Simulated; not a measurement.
# PrO6C3H3, PBE: a self-consistent calculation at fixed positions

Program: an electronic-structure code (development build), plane waves with its own PAW datasets. The cell is strained, with displaced atoms. It was generated, and needn't be a real material.

## Input

Lengths are in Å, energies in eV and positions fractional. Keys for the starting density, mixing and convergence are left out.

```yaml
crystal:
  lattice:
    - [5.296192, 3.056045, 1.34629]
    - [-5.284725, 3.038384, 1.341326]
    - [-0.009562, -6.095523, 1.346298]
  atoms:
    - { symbol: Pr, position: [0.49642, 0.481008, 0.492254] }
    - { symbol: O, position: [0.362068, 0.386055, 0.789763] }
    - { symbol: O, position: [0.751637, 0.368045, 0.376072] }
    - { symbol: O, position: [0.380918, 0.775306, 0.388166] }
    - { symbol: O, position: [0.091181, 0.093253, 0.826477] }
    - { symbol: O, position: [0.820946, 0.058149, 0.057962] }
    - { symbol: O, position: [0.059952, 0.819775, 0.100479] }
    - { symbol: C, position: [0.138724, 0.128045, 0.661396] }
    - { symbol: C, position: [0.6463, 0.123251, 0.117843] }
    - { symbol: C, position: [0.108236, 0.64825, 0.123279] }
    - { symbol: H, position: [0.878905, 0.880077, 0.346655] }
    - { symbol: H, position: [0.361897, 0.881972, 0.894412] }
    - { symbol: H, position: [0.879651, 0.354032, 0.895194] }
kpoints:
  mp_grid: { grid: [5, 5, 5], shift: [0.5, 0.5, 0.5] }
magnetization:
  spin_polarized: false
scf:
  occupations: { method: fermi_dirac }
  lower_state_search: "off"
hamiltonian:
  pseudopotentials: { kind: paw }
  xc: pbe
basis:
  ecutwfc: 420
```

## Result

- Free energy: -11139.7452 eV per cell, -856.9035 eV per atom (its zero depends on the PAW datasets)
- Energy extrapolated to zero smearing: -11139.4894 eV per cell
- Valence electrons: 64
- k-points at the start of the run: 63
- Spin: not polarised

Electrons near each atom are the smooth valence density's integral over a sphere (radii in Å: Pr 1.40, O 0.95, C 1.06, H 0.66). The spheres may overlap, only waves up to 11 Å⁻¹ are summed, and the values aren't ionic charges.

| Atom | Electrons |
|---|---|
| Pr 1 | 10.34 |
| O 2 | 6.29 |
| O 3 | 6.04 |
| O 4 | 5.98 |
| O 5 | 6.00 |
| O 6 | 5.73 |
| O 7 | 5.97 |
| C 8 | 6.42 |
| C 9 | 5.18 |
| C 10 | 5.59 |
| H 11 | 0.81 |
| H 12 | 0.92 |
| H 13 | 0.89 |

Long-wave Fourier components of the smooth valence density, as its integral over the cell times exp(-iG·r), in electrons:

| h k l | d, Å | Re | Im |
|---|---|---|---|
| 1 -1 0 | 5.290 | 8.93 | -0.73 |
| 1 0 -1 | 5.289 | 7.48 | 0.42 |
| 0 1 -1 | 5.274 | 6.15 | 0.11 |
| 1 0 0 | 3.693 | -0.29 | -3.50 |
| 0 0 1 | 3.691 | 0.84 | -3.48 |
| 0 1 0 | 3.689 | 0.27 | -3.98 |
| 2 -1 -1 | 3.057 | -8.41 | -1.41 |
| 1 -2 1 | 3.048 | -7.91 | -0.65 |
| 1 1 -2 | 3.048 | -7.35 | -0.14 |
| 1 -1 -1 | 3.028 | -0.42 | -14.3 |
| 1 -1 1 | 3.027 | -4.69 | 16.8 |
| 1 1 -1 | 3.024 | -6.88 | 17.5 |
| 2 -2 0 | 2.645 | 12.9 | 0.73 |
| 2 0 -2 | 2.645 | 13.7 | 4.72 |

This state isn't known to be the ground state.
